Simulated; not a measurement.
# B2ScCo3, PBE: a self-consistent calculation at fixed positions

Program: an electronic-structure code (development build), plane waves with its own PAW datasets. The cell is a known structure type with other elements put in, then strained and with its atoms displaced. It was generated, and needn't be a real material.

## Input

Lengths are in Å, energies in eV and positions fractional. Keys for the starting density, mixing and convergence are left out.

```yaml
crystal:
  lattice:
    - [4.7378, -0.012371, 0.035195]
    - [-2.379613, 4.169361, 0.002226]
    - [0.021244, 0.013817, 2.859249]
  atoms:
    - { symbol: B, position: [0.338229, 0.648623, 0.031561] }
    - { symbol: B, position: [0.686019, 0.3418, 0.021132] }
    - { symbol: Sc, position: [0.010266, 0.018113, 0.034293] }
    - { symbol: Co, position: [0.48759, 0.986784, 0.490988] }
    - { symbol: Co, position: [0.516225, 0.457505, 0.518452] }
    - { symbol: Co, position: [0.991103, 0.48306, 0.479743] }
kpoints:
  mp_grid: { grid: [5, 4, 6], shift: [0.5, 0.0, 0.0] }
magnetization:
  spin_polarized: false
scf:
  occupations: { method: fermi_dirac }
  lower_state_search: "off"
hamiltonian:
  pseudopotentials: { kind: paw }
  xc: pbe
basis:
  ecutwfc: 420
```

## Result

- Free energy: -17828.0608 eV per cell, -2971.3435 eV per atom (its zero depends on the PAW datasets)
- Energy extrapolated to zero smearing: -17828.0086 eV per cell
- Valence electrons: 68
- k-points at the start of the run: 62
- Spin: not polarised

Electrons near each atom are the smooth valence density's integral over a sphere (radii in Å: B 1.15, Sc 1.40, Co 1.39). The spheres may overlap, only waves up to 11 Å⁻¹ are summed, and the values aren't ionic charges.

| Atom | Electrons |
|---|---|
| B 1 | 3.29 |
| B 2 | 3.81 |
| Sc 3 | 9.88 |
| Co 4 | 17.79 |
| Co 5 | 18.09 |
| Co 6 | 18.06 |

Long-wave Fourier components of the smooth valence density, as its integral over the cell times exp(-iG·r), in electrons:

| h k l | d, Å | Re | Im |
|---|---|---|---|
| 0 1 0 | 4.163 | -8.22 | -5.16 |
| 1 -1 0 | 4.127 | -9.23 | -3.83 |
| 1 0 0 | 4.108 | -8.15 | 0.79 |
| 0 0 1 | 2.859 | -28.2 | -2.65 |
| 1 -2 0 | 2.400 | -2.21 | 6.47 |
| 1 1 0 | 2.389 | -4.18 | -2.78 |
| 2 -1 0 | 2.369 | -3.11 | 5.34 |
| 0 1 1 | 2.367 | 14.4 | 1.17 |
| 1 0 1 | 2.366 | 14.7 | -4.06 |
| 1 -1 1 | 2.359 | 16.3 | 5.91 |
| 0 1 -1 | 2.346 | 14.0 | 3.82 |
| 1 -1 -1 | 2.341 | 14.9 | 1.32 |
| 1 0 -1 | 2.327 | 15.0 | 1.85 |
| 0 2 0 | 2.082 | 31.6 | 7.85 |

This state isn't known to be the ground state.
